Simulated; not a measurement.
# Gd2Nd4Si2C2, r2SCAN: a self-consistent calculation at fixed positions

Program: an electronic-structure code (development build), plane waves with its own PAW datasets. The cell is a known structure type with other elements put in, at an estimated volume. It was generated, and needn't be a real material.

## Input

Lengths are in Å, energies in eV and positions fractional. Keys for the starting density, mixing and convergence are left out.

```yaml
crystal:
  lattice:
    - [4.278478, 0.0, 0.0]
    - [2.139239, -6.182568, 0.0]
    - [0.0, 0.0, -7.995056]
  atoms:
    - { symbol: Gd, position: [0.04809, 0.90382, 0.75] }
    - { symbol: Gd, position: [0.95191, 0.09618, 0.25] }
    - { symbol: Nd, position: [0.66488, 0.67024, 0.44238] }
    - { symbol: Nd, position: [0.33512, 0.32976, 0.94238] }
    - { symbol: Nd, position: [0.33512, 0.32976, 0.55762] }
    - { symbol: Nd, position: [0.66488, 0.67024, 0.05762] }
    - { symbol: Si, position: [0.76927, 0.46146, 0.75] }
    - { symbol: Si, position: [0.23073, 0.53854, 0.25] }
    - { symbol: C, position: [0.5, 0.0, 0.0] }
    - { symbol: C, position: [0.5, 0.0, 0.5] }
kpoints:
  mp_grid: { grid: [5, 3, 3], shift: [0.0, 0.5, 0.5] }
magnetization:
  spin_polarized: false
scf:
  occupations: { method: methfessel_paxton, width: 0.0144 }
  lower_state_search: standard
hamiltonian:
  pseudopotentials: { kind: paw }
  xc: r2scan
basis:
  ecutwfc: 500
```

## Result

- Free energy: -49828.4767 eV per cell, -4982.8477 eV per atom (its zero depends on the PAW datasets)
- Energy extrapolated to zero smearing: -49828.4768 eV per cell
- Valence electrons: 108
- k-points at the start of the run: 16
- Spin: not polarised

Electrons near each atom are the smooth valence density's integral over a sphere (radii in Å: Gd 1.40, Nd 1.40, Si 1.40, C 1.06). The spheres may overlap, only waves up to 11 Å⁻¹ are summed, and the values aren't ionic charges.

| Atom | Electrons |
|---|---|
| Gd 1 | 15.77 |
| Gd 2 | 15.77 |
| Nd 3 | 12.03 |
| Nd 4 | 12.03 |
| Nd 5 | 12.03 |
| Nd 6 | 12.03 |
| Si 7 | 3.67 |
| Si 8 | 3.67 |
| C 9 | 3.86 |
| C 10 | 3.86 |

Long-wave Fourier components of the smooth valence density, as its integral over the cell times exp(-iG·r), in electrons:

| h k l | d, Å | Re | Im |
|---|---|---|---|
| 0 1 0 | 6.183 | 4.66 | 0.00 |
| 0 1 1 | 4.891 | -2.21 | 0.00 |
| 0 1 -1 | 4.891 | 2.21 | 0.00 |
| 1 0 0 | 4.043 | 0.73 | 0.00 |
| 1 1 0 | 4.043 | 0.73 | 0.00 |
| 0 0 2 | 3.998 | 2.79 | 0.00 |
| 1 0 1 | 3.608 | 13.5 | 0.00 |
| 1 0 -1 | 3.608 | -13.5 | 0.00 |
| 1 1 1 | 3.608 | -13.5 | 0.00 |
| 1 1 -1 | 3.608 | 13.5 | 0.00 |
| 0 1 2 | 3.357 | -21.1 | 0.00 |
| 0 1 -2 | 3.357 | -21.1 | 0.00 |
| 0 2 0 | 3.091 | 0.64 | 0.00 |
| 1 2 0 | 2.968 | 32.9 | 0.00 |

This state isn't known to be the ground state.
